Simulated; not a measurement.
# MgPtLiSi, a composed functional: a self-consistent calculation at fixed positions

Program: an electronic-structure code (development build), plane waves with its own PAW datasets. The cell is a known structure type with other elements put in, then strained and with its atoms displaced. It was generated, and needn't be a real material.

## Input

Lengths are in Å, energies in eV and positions fractional. Keys for the starting density, mixing and convergence are left out.

```yaml
crystal:
  lattice:
    - [0.037657, 3.000356, 2.957698]
    - [3.091943, -0.006691, 3.002047]
    - [3.143931, 3.096693, -0.05868]
  atoms:
    - { symbol: Mg, position: [0.486408, 0.487973, 0.472777] }
    - { symbol: Pt, position: [0.280761, 0.224636, 0.22742] }
    - { symbol: Li, position: [0.750015, 0.726407, 0.765391] }
    - { symbol: Si, position: [0.984805, 0.032058, 0.995344] }
kpoints:
  mp_grid: { grid: [5, 5, 5], shift: [0.5, 0.5, 0.5] }
magnetization:
  spin_polarized: false
scf:
  occupations: { method: fermi_dirac }
  lower_state_search: "off"
hamiltonian:
  pseudopotentials: { kind: paw }
  xc: { exchange: { rpbe: 0.27, slater: 0.73 }, correlation: lyp }
basis:
  ecutwfc: 420
```

## Result

- Free energy: -14953.5302 eV per cell, -3738.3825 eV per atom (its zero depends on the PAW datasets)
- Energy extrapolated to zero smearing: -14953.5145 eV per cell
- Valence electrons: 35
- k-points at the start of the run: 63
- Spin: not polarised

Electrons near each atom are the smooth valence density's integral over a sphere (radii in Å: Mg 1.40, Pt 1.40, Li 1.40, Si 1.40). The spheres may overlap, only waves up to 11 Å⁻¹ are summed, and the values aren't ionic charges.

| Atom | Electrons |
|---|---|
| Mg 1 | 9.37 |
| Pt 2 | 17.20 |
| Li 3 | 3.07 |
| Si 4 | 3.42 |

Long-wave Fourier components of the smooth valence density, as its integral over the cell times exp(-iG·r), in electrons:

| h k l | d, Å | Re | Im |
|---|---|---|---|
| 0 0 1 | 3.605 | -3.94 | -11.7 |
| 0 1 0 | 3.525 | -4.40 | -11.1 |
| 1 1 1 | 3.512 | -6.87 | 7.66 |
| 1 0 0 | 3.456 | -8.42 | -10.5 |
| 0 1 1 | 3.098 | -4.44 | -1.87 |
| 1 0 1 | 3.050 | -4.85 | 2.75 |
| 1 1 0 | 3.008 | -4.64 | 1.11 |
| 1 1 2 | 2.206 | 14.2 | 4.67 |
| 0 1 -1 | 2.179 | 14.9 | -0.12 |
| 1 0 -1 | 2.162 | 14.4 | -2.72 |
| 1 2 1 | 2.154 | 14.0 | 4.51 |
| 1 -1 0 | 2.143 | 14.2 | -2.56 |
| 2 1 1 | 2.106 | 13.8 | 1.89 |
| 0 1 2 | 1.884 | -7.61 | 1.37 |

This state isn't known to be the ground state.
